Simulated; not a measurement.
# CrF6Mg, r2SCAN +U: a self-consistent calculation at fixed positions

Program: an electronic-structure code (development build), plane waves with its own PAW datasets. The cell is strained, with displaced atoms. It was generated, and needn't be a real material.

## Input

Lengths are in Å, energies in eV and positions fractional. Keys for the starting density, mixing and convergence are left out.

```yaml
crystal:
  lattice:
    - [5.068931, 0.113912, -0.072352]
    - [-2.435814, 4.226414, 0.071453]
    - [-0.128029, -2.820523, 4.199306]
  atoms:
    - { symbol: Cr, position: [0.00175, 0.000595, 0.999911] }
    - { symbol: F, position: [0.236198, 0.894916, 0.760309] }
    - { symbol: F, position: [0.856092, 0.105918, 0.764035] }
    - { symbol: F, position: [0.651485, 0.515734, 0.757594] }
    - { symbol: F, position: [0.751351, 0.10583, 0.238352] }
    - { symbol: F, position: [0.140242, 0.88737, 0.246967] }
    - { symbol: F, position: [0.336436, 0.48155, 0.236346] }
    - { symbol: Mg, position: [0.503721, 0.001286, 0.500879] }
kpoints:
  mp_grid: { grid: [4, 5, 4], shift: [0.0, 0.0, 0.5] }
magnetization:
  spin_polarized: true
scf:
  occupations: { method: fermi_dirac }
hamiltonian:
  pseudopotentials: { kind: paw }
  xc: r2scan
  hubbard:
    projectors: all-electron-ortho-atomic
    sites: [{ species: Cr, l: d, u_eff: 5.01 }]
basis:
  ecutwfc: 500
```

## Result

- Free energy: -10171.5656 eV per cell, -1271.4457 eV per atom (its zero depends on the PAW datasets)
- Energy extrapolated to zero smearing: -10171.5655 eV per cell
- Valence electrons: 66
- k-points at the start of the run: 40
- Spin: collinear
- Total spin moment of the cell: about 2.0 μB

Electrons near each atom are the smooth valence density's integral over a sphere (radii in Å: Cr 1.40, F 0.96, Mg 1.40). The spheres may overlap, only waves up to 11 Å⁻¹ are summed, and the values aren't ionic charges. The spin moments are the program's own, from other spheres that don't overlap.

| Atom | Electrons | Spin moment, μB |
|---|---|---|
| Cr 1 | 15.29 | 1.64 |
| F 2 | 6.79 | 0.00 |
| F 3 | 6.84 | -0.01 |
| F 4 | 6.80 | -0.01 |
| F 5 | 6.78 | -0.01 |
| F 6 | 6.81 | -0.01 |
| F 7 | 6.81 | -0.01 |
| Mg 8 | 10.46 | 0.00 |

Eigenvalues of the Hubbard occupation matrices (spin up; spin down):

- Cr 1 3d: 0.26 0.32 0.34 0.97 0.97; 0.12 0.12 0.15 0.27 0.28

Long-wave Fourier components of the smooth valence density, as its integral over the cell times exp(-iG·r), in electrons:

| h k l | d, Å | Re | Im |
|---|---|---|---|
| 0 0 1 | 4.221 | 5.10 | 0.02 |
| 1 0 0 | 4.175 | 4.25 | -0.07 |
| 1 -1 0 | 4.091 | 3.24 | -0.03 |
| 0 1 -1 | 4.033 | 4.11 | -0.46 |
| 1 0 -1 | 3.669 | 24.9 | -0.04 |
| 0 1 0 | 3.575 | 24.2 | -0.03 |
| 1 -1 1 | 3.488 | 24.2 | 1.20 |
| 1 -1 -1 | 2.586 | 8.93 | -0.29 |
| 1 0 1 | 2.559 | 8.54 | -0.17 |
| 1 1 -1 | 2.536 | 1.57 | -0.59 |
| 2 -1 0 | 2.532 | 1.38 | -0.90 |
| 0 1 -2 | 2.524 | 9.35 | -1.00 |
| 1 -2 1 | 2.438 | 1.50 | 0.23 |
| 1 0 -2 | 2.217 | 0.45 | -0.45 |

This state isn't known to be the ground state.
